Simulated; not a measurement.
# O7Ca3Cu2, a composed functional: a self-consistent calculation at fixed positions

Program: an electronic-structure code (development build), plane waves with its own PAW datasets. The cell is a known structure type with other elements put in, then strained and with its atoms displaced. It was generated, and needn't be a real material.

## Input

Lengths are in Å, energies in eV and positions fractional. Keys for the starting density, mixing and convergence are left out.

```yaml
crystal:
  lattice:
    - [0.024106, 3.823966, -0.003005]
    - [3.796926, 0.024106, 0.029842]
    - [1.831837, 1.931959, -9.934831]
  atoms:
    - { symbol: O, position: [0.005788, 0.005306, 0.998501] }
    - { symbol: Ca, position: [0.330184, 0.31163, 0.369723] }
    - { symbol: Ca, position: [0.696048, 0.69798, 0.627564] }
    - { symbol: O, position: [0.591862, 0.089259, 0.829105] }
    - { symbol: O, position: [0.091102, 0.598444, 0.823179] }
    - { symbol: O, position: [0.393776, 0.917459, 0.180265] }
    - { symbol: O, position: [0.928385, 0.414581, 0.165844] }
    - { symbol: Cu, position: [0.109978, 0.09922, 0.806046] }
    - { symbol: Cu, position: [0.895992, 0.909878, 0.194332] }
    - { symbol: O, position: [0.206101, 0.207405, 0.602276] }
    - { symbol: O, position: [0.793959, 0.791923, 0.402068] }
    - { symbol: Ca, position: [0.497898, 0.496733, 0.99937] }
kpoints:
  mp_grid: { grid: [5, 5, 2], shift: [0.0, 0.5, 0.0] }
magnetization:
  spin_polarized: false
scf:
  occupations: { method: fermi_dirac, width: 0.1159 }
  lower_state_search: "off"
hamiltonian:
  pseudopotentials: { kind: paw }
  xc:
    exchange: { pbe: { weight: 1.0, kappa: 0.788, mu: 0.1889 } }
    correlation: lyp
basis:
  ecutwfc: 420
```

## Result

- Free energy: -22616.2816 eV per cell, -1884.6901 eV per atom (its zero depends on the PAW datasets)
- Energy extrapolated to zero smearing: -22616.1276 eV per cell
- Valence electrons: 110
- k-points at the start of the run: 26
- Spin: not polarised

Electrons near each atom are the smooth valence density's integral over a sphere (radii in Å: O 0.95, Ca 1.40, Cu 1.40). The spheres may overlap, only waves up to 11 Å⁻¹ are summed, and the values aren't ionic charges.

| Atom | Electrons |
|---|---|
| O 1 | 5.55 |
| Ca 2 | 8.43 |
| Ca 3 | 8.45 |
| O 4 | 5.60 |
| O 5 | 5.61 |
| O 6 | 5.61 |
| O 7 | 5.60 |
| Cu 8 | 19.65 |
| Cu 9 | 19.56 |
| O 10 | 5.57 |
| O 11 | 5.58 |
| Ca 12 | 8.44 |

Long-wave Fourier components of the smooth valence density, as its integral over the cell times exp(-iG·r), in electrons:

| h k l | d, Å | Re | Im |
|---|---|---|---|
| 0 0 1 | 9.947 | 16.4 | 0.14 |
| 0 0 2 | 4.974 | -22.4 | 0.08 |
| 1 0 1 | 3.756 | 23.0 | -0.82 |
| 1 0 0 | 3.754 | 20.7 | -1.19 |
| 0 1 0 | 3.740 | 22.4 | -0.70 |
| 0 1 1 | 3.718 | 21.1 | -1.35 |
| 0 1 -1 | 3.317 | -4.84 | -0.71 |
| 0 0 3 | 3.316 | -21.7 | 0.27 |
| 1 0 2 | 3.315 | -4.49 | -0.61 |
| 1 0 -1 | 3.310 | -5.68 | -1.14 |
| 0 1 2 | 3.272 | -6.80 | 0.12 |
| 0 1 -2 | 2.769 | -29.6 | -0.02 |
| 1 0 3 | 2.759 | -29.2 | -0.03 |
| 1 0 -2 | 2.755 | -28.7 | 3.16 |

This state isn't known to be the ground state.
